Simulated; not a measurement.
# C5N2Br2, PBE: a self-consistent calculation at fixed positions

Program: an electronic-structure code (development build), plane waves with its own PAW datasets. The cell is a crystal's, with a point defect. It was generated, and needn't be a real material.

## Input

Lengths are in Å, energies in eV and positions fractional. Keys for the starting density, mixing and convergence are left out.

```yaml
crystal:
  lattice:
    - [5.015074, 0.001991, -0.014234]
    - [0.002413, 6.189274, 0.014066]
    - [-0.62742, 0.013821, 6.054632]
  atoms:
    - { symbol: C, position: [0.036793, 0.251728, 0.740854] }
    - { symbol: C, position: [0.966901, 0.748533, 0.258125] }
    - { symbol: C, position: [0.891136, 0.250521, 0.878126] }
    - { symbol: C, position: [0.107505, 0.75003, 0.118109] }
    - { symbol: C, position: [0.715614, 0.251466, 0.036614] }
    - { symbol: "N", position: [0.573671, 0.250699, 0.170971] }
    - { symbol: "N", position: [0.420702, 0.748934, 0.830003] }
    - { symbol: Br, position: [0.24648, 0.251044, 0.524219] }
    - { symbol: Br, position: [0.755255, 0.749156, 0.471506] }
kpoints:
  mp_grid: { grid: [4, 3, 3], shift: [0.0, 0.0, 0.0] }
magnetization:
  spin_polarized: false
scf:
  occupations: { method: fermi_dirac }
  lower_state_search: "off"
hamiltonian:
  pseudopotentials: { kind: paw }
  xc: pbe
basis:
  ecutwfc: 420
```

## Result

- Free energy: -7572.3510 eV per cell, -841.3723 eV per atom (its zero depends on the PAW datasets)
- Energy extrapolated to zero smearing: -7572.2192 eV per cell
- Valence electrons: 44
- k-points at the start of the run: 19
- Spin: not polarised

Electrons near each atom are the smooth valence density's integral over a sphere (radii in Å: C 1.06, N 1.02, Br 1.40). The spheres may overlap, only waves up to 11 Å⁻¹ are summed, and the values aren't ionic charges.

| Atom | Electrons |
|---|---|
| C 1 | 4.58 |
| C 2 | 4.62 |
| C 3 | 4.84 |
| C 4 | 4.17 |
| C 5 | 5.08 |
| N 6 | 5.30 |
| N 7 | 4.02 |
| Br 8 | 6.26 |
| Br 9 | 6.27 |

Long-wave Fourier components of the smooth valence density, as the integral over the cell of the density times exp(-iG·r), in electrons:

| h k l | d, Å | Re | Im |
|---|---|---|---|
| 0 1 0 | 6.189 | -0.23 | -3.50 |
| 0 0 1 | 6.053 | 1.51 | -1.02 |
| 1 0 0 | 4.987 | 3.40 | 2.88 |
| 0 1 1 | 4.337 | 3.89 | -2.80 |
| 0 1 -1 | 4.317 | -3.88 | -2.76 |
| 1 0 -1 | 4.066 | -5.06 | 2.23 |
| 1 1 0 | 3.886 | 0.69 | 0.92 |
| 1 -1 0 | 3.881 | -0.73 | -0.96 |
| 1 0 1 | 3.663 | 2.54 | 2.92 |
| 1 -1 -1 | 3.401 | 0.60 | -1.07 |
| 1 1 -1 | 3.395 | -0.51 | 1.02 |
| 1 1 1 | 3.158 | 24.4 | 0.12 |
| 1 -1 1 | 3.147 | -24.4 | -0.19 |
| 0 2 0 | 3.095 | -24.1 | 0.06 |

This state isn't known to be the ground state.
